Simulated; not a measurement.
# Sn2S4, a composed functional: a self-consistent calculation at fixed positions

Program: an electronic-structure code (development build), plane waves with its own PAW datasets. The cell is strained, with displaced atoms. It was generated, and needn't be a real material.

## Input

Lengths are in Å, energies in eV and positions fractional. Keys for the starting density, mixing and convergence are left out.

```yaml
crystal:
  lattice:
    - [5.35712, 2.970371, 0.051651]
    - [-1.863878, 3.105768, -0.012789]
    - [3.659694, -0.061843, 5.300566]
  atoms:
    - { symbol: Sn, position: [0.967468, 0.975323, 0.030242] }
    - { symbol: Sn, position: [0.532978, 0.397138, 0.968255] }
    - { symbol: S, position: [0.197879, 0.106312, 0.268751] }
    - { symbol: S, position: [0.718218, 0.523176, 0.284543] }
    - { symbol: S, position: [0.31697, 0.324448, 0.717513] }
    - { symbol: S, position: [0.820324, 0.818312, 0.722144] }
kpoints:
  mp_grid: { grid: [4, 5, 4], shift: [0.0, 0.0, 0.0] }
magnetization:
  spin_polarized: false
scf:
  occupations: { method: fermi_dirac, width: 0.0336 }
  lower_state_search: "off"
hamiltonian:
  pseudopotentials: { kind: paw }
  xc: { exchange: rpw86, correlation: pbe }
basis:
  ecutwfc: 420
```

## Result

- Free energy: -15811.6990 eV per cell, -2635.2832 eV per atom (its zero depends on the PAW datasets)
- Energy extrapolated to zero smearing: -15811.6990 eV per cell
- Valence electrons: 52
- k-points at the start of the run: 42
- Spin: not polarised

Electrons near each atom are the smooth valence density's integral over a sphere (radii in Å: Sn 1.40, S 1.32). The spheres may overlap, only waves up to 11 Å⁻¹ are summed, and the values aren't ionic charges.

| Atom | Electrons |
|---|---|
| Sn 1 | 12.56 |
| Sn 2 | 12.40 |
| S 3 | 5.38 |
| S 4 | 5.57 |
| S 5 | 5.34 |
| S 6 | 5.50 |

Long-wave Fourier components of the smooth valence density, as its integral over the cell times exp(-iG·r), in electrons:

| h k l | d, Å | Re | Im |
|---|---|---|---|
| 1 0 1 | 5.332 | 0.20 | -0.59 |
| 0 0 1 | 5.268 | 18.9 | 0.07 |
| 1 0 0 | 5.254 | 0.65 | 4.55 |
| 0 1 -1 | 3.431 | 2.42 | -1.19 |
| 0 1 0 | 3.416 | 0.92 | -5.49 |
| 1 -1 1 | 3.164 | 9.14 | -3.22 |
| 1 1 0 | 3.070 | 10.9 | 5.28 |
| 1 0 2 | 3.069 | -1.08 | -2.95 |
| 2 0 1 | 3.061 | 10.8 | 0.79 |
| 1 0 -1 | 3.024 | 0.03 | 6.54 |
| 1 -1 2 | 2.730 | 8.13 | -3.47 |
| 1 -1 0 | 2.695 | 19.1 | -8.35 |
| 2 0 2 | 2.666 | 22.4 | -1.08 |
| 1 1 1 | 2.656 | 6.26 | 3.58 |

This state isn't known to be the ground state.
